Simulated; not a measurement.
# In3Ce3Pd3, a composed functional: a self-consistent calculation at fixed positions

Program: an electronic-structure code (development build), plane waves with its own PAW datasets. The cell matches entry 2203669 of the Crystallography Open Database, at 0.964 times its volume per atom.

## Input

Lengths are in Å, energies in eV and positions fractional. Keys for the starting density, mixing and convergence are left out.

```yaml
crystal:
  lattice:
    - [7.608835, 0.0, 0.0]
    - [-3.8044175, 6.58944114, 0.0]
    - [0.0, 0.0, 3.96956071]
  atoms:
    - { symbol: In, position: [0.2487, 0.0, 0.5], spin: 0.0 }
    - { symbol: In, position: [0.7513, 0.7513, 0.5], spin: 0.0 }
    - { symbol: In, position: [0.0, 0.2487, 0.5], spin: 0.0 }
    - { symbol: Ce, position: [0.5868, 0.0, 0.0], spin: 1.0 }
    - { symbol: Ce, position: [0.4132, 0.4132, 0.0], spin: 1.0 }
    - { symbol: Ce, position: [0.0, 0.5868, 0.0], spin: 1.0 }
    - { symbol: Pd, position: [0.3333, 0.6667, 0.5], spin: 1.0 }
    - { symbol: Pd, position: [0.6667, 0.3333, 0.5], spin: 1.0 }
    - { symbol: Pd, position: [0.0, 0.0, 0.0], spin: 1.0 }
kpoints:
  mp_grid: { grid: [3, 3, 5], shift: [0.0, 0.0, 0.5] }
magnetization:
  spin_polarized: true
scf:
  occupations: { method: fermi_dirac }
hamiltonian:
  pseudopotentials: { kind: paw }
  xc:
    exchange: { pbe: { weight: 1.0, kappa: 0.522, mu: 0.1755 } }
    correlation: { pbe: 1.0 }
basis:
  ecutwfc: 420
```

## Result

- Free energy: -57045.3059 eV per cell, -6338.3673 eV per atom (its zero depends on the PAW datasets)
- Energy extrapolated to zero smearing: -57045.0128 eV per cell
- Valence electrons: 129
- k-points at the start of the run: 12
- Spin: collinear
- Total spin moment of the cell: about 1.5 μB

Electrons near each atom are the smooth valence density's integral over a sphere (radii in Å: In 1.40, Ce 1.40, Pd 1.40). The spheres may overlap, only waves up to 11 Å⁻¹ are summed, and the values aren't ionic charges. The spin moments are the program's own, from other spheres that don't overlap.

| Atom | Electrons | Spin moment, μB |
|---|---|---|
| In 1 | 11.63 | 0.00 |
| In 2 | 11.63 | 0.00 |
| In 3 | 11.63 | 0.00 |
| Ce 4 | 9.35 | 0.47 |
| Ce 5 | 9.35 | 0.47 |
| Ce 6 | 9.35 | 0.47 |
| Pd 7 | 17.36 | -0.01 |
| Pd 8 | 17.36 | -0.01 |
| Pd 9 | 17.44 | -0.01 |

Long-wave Fourier components of the smooth valence density, as its integral over the cell times exp(-iG·r), in electrons:

| h k l | d, Å | Re | Im |
|---|---|---|---|
| 1 -1 0 | 6.589 | 4.77 | 0.00 |
| 0 1 0 | 6.589 | 4.79 | 0.00 |
| 1 0 0 | 6.589 | 4.79 | 0.00 |
| 0 0 1 | 3.970 | -21.8 | 0.00 |
| 1 -2 0 | 3.804 | 23.9 | -5.74 |
| 2 -1 0 | 3.804 | 23.9 | 5.74 |
| 1 1 0 | 3.804 | 23.9 | -5.74 |
| 1 -1 1 | 3.400 | 13.2 | 0.00 |
| 1 -1 -1 | 3.400 | 13.2 | 0.00 |
| 0 1 1 | 3.400 | 13.2 | 0.00 |
| 0 1 -1 | 3.400 | 13.2 | 0.00 |
| 1 0 1 | 3.400 | 13.2 | 0.00 |
| 1 0 -1 | 3.400 | 13.2 | 0.00 |
| 2 -2 0 | 3.295 | 1.98 | 0.00 |

This state isn't known to be the ground state. An open f shell has many self-consistent states, and a run often ends in a higher one.
